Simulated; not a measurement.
# BeCd4P3, r2SCAN: a self-consistent calculation at fixed positions

Program: an electronic-structure code (development build), plane waves with its own PAW datasets. The cell is a known structure type with other elements put in, then strained and with its atoms displaced. It was generated, and needn't be a real material.

## Input

Lengths are in Å, energies in eV and positions fractional. Keys for the starting density, mixing and convergence are left out.

```yaml
crystal:
  lattice:
    - [4.273311, 0.101243, -0.032169]
    - [-2.048977, 3.409781, 0.077034]
    - [-2.194576, 1.293508, 11.285174]
  atoms:
    - { symbol: Be, position: [0.496419, 0.545861, 0.476853] }
    - { symbol: Cd, position: [0.074404, 0.861322, 0.273554] }
    - { symbol: Cd, position: [0.992337, 0.107798, 0.745435] }
    - { symbol: Cd, position: [0.288577, 0.70445, 0.915963] }
    - { symbol: Cd, position: [0.68283, 0.357627, 0.092583] }
    - { symbol: P, position: [0.157302, 0.791648, 0.693045] }
    - { symbol: P, position: [0.800826, 0.276166, 0.312422] }
    - { symbol: P, position: [0.010663, 0.948148, 0.006047] }
kpoints:
  mp_grid: { grid: [5, 5, 2], shift: [0.0, 0.5, 0.0] }
magnetization:
  spin_polarized: false
scf:
  occupations: { method: fermi_dirac }
  lower_state_search: "off"
hamiltonian:
  pseudopotentials: { kind: paw }
  xc: r2scan
basis:
  ecutwfc: 500
```

## Result

- Free energy: -35435.1746 eV per cell, -4429.3968 eV per atom (its zero depends on the PAW datasets)
- Energy extrapolated to zero smearing: -35435.1328 eV per cell
- Valence electrons: 97
- k-points at the start of the run: 26
- Spin: not polarised

Electrons near each atom are the smooth valence density's integral over a sphere (radii in Å: Be 1.31, Cd 1.40, P 1.39). The spheres may overlap, only waves up to 11 Å⁻¹ are summed, and the values aren't ionic charges.

| Atom | Electrons |
|---|---|
| Be 1 | 1.00 |
| Cd 2 | 19.20 |
| Cd 3 | 19.34 |
| Cd 4 | 19.01 |
| Cd 5 | 19.11 |
| P 6 | 5.33 |
| P 7 | 5.14 |
| P 8 | 5.00 |

Long-wave Fourier components of the smooth valence density, as its integral over the cell times exp(-iG·r), in electrons:

| h k l | d, Å | Re | Im |
|---|---|---|---|
| 0 0 1 | 11.242 | 28.8 | -1.01 |
| 0 0 2 | 5.621 | -19.4 | 3.49 |
| 0 0 3 | 3.748 | 11.9 | -2.06 |
| 1 0 0 | 3.694 | 23.0 | -6.86 |
| 1 0 -1 | 3.625 | -19.9 | -4.37 |
| 1 -1 -1 | 3.547 | 18.7 | -8.89 |
| 1 -1 0 | 3.456 | -6.20 | -12.4 |
| 0 1 0 | 3.426 | 9.38 | 5.56 |
| 0 1 1 | 3.409 | -7.51 | 7.85 |
| 1 0 1 | 3.405 | 2.99 | 3.17 |
| 1 -1 -2 | 3.313 | -2.45 | 7.70 |
| 1 0 -2 | 3.248 | -52.8 | -1.15 |
| 0 1 -1 | 3.159 | -12.9 | -3.79 |
| 0 1 2 | 3.120 | -45.5 | 7.13 |

This state isn't known to be the ground state.
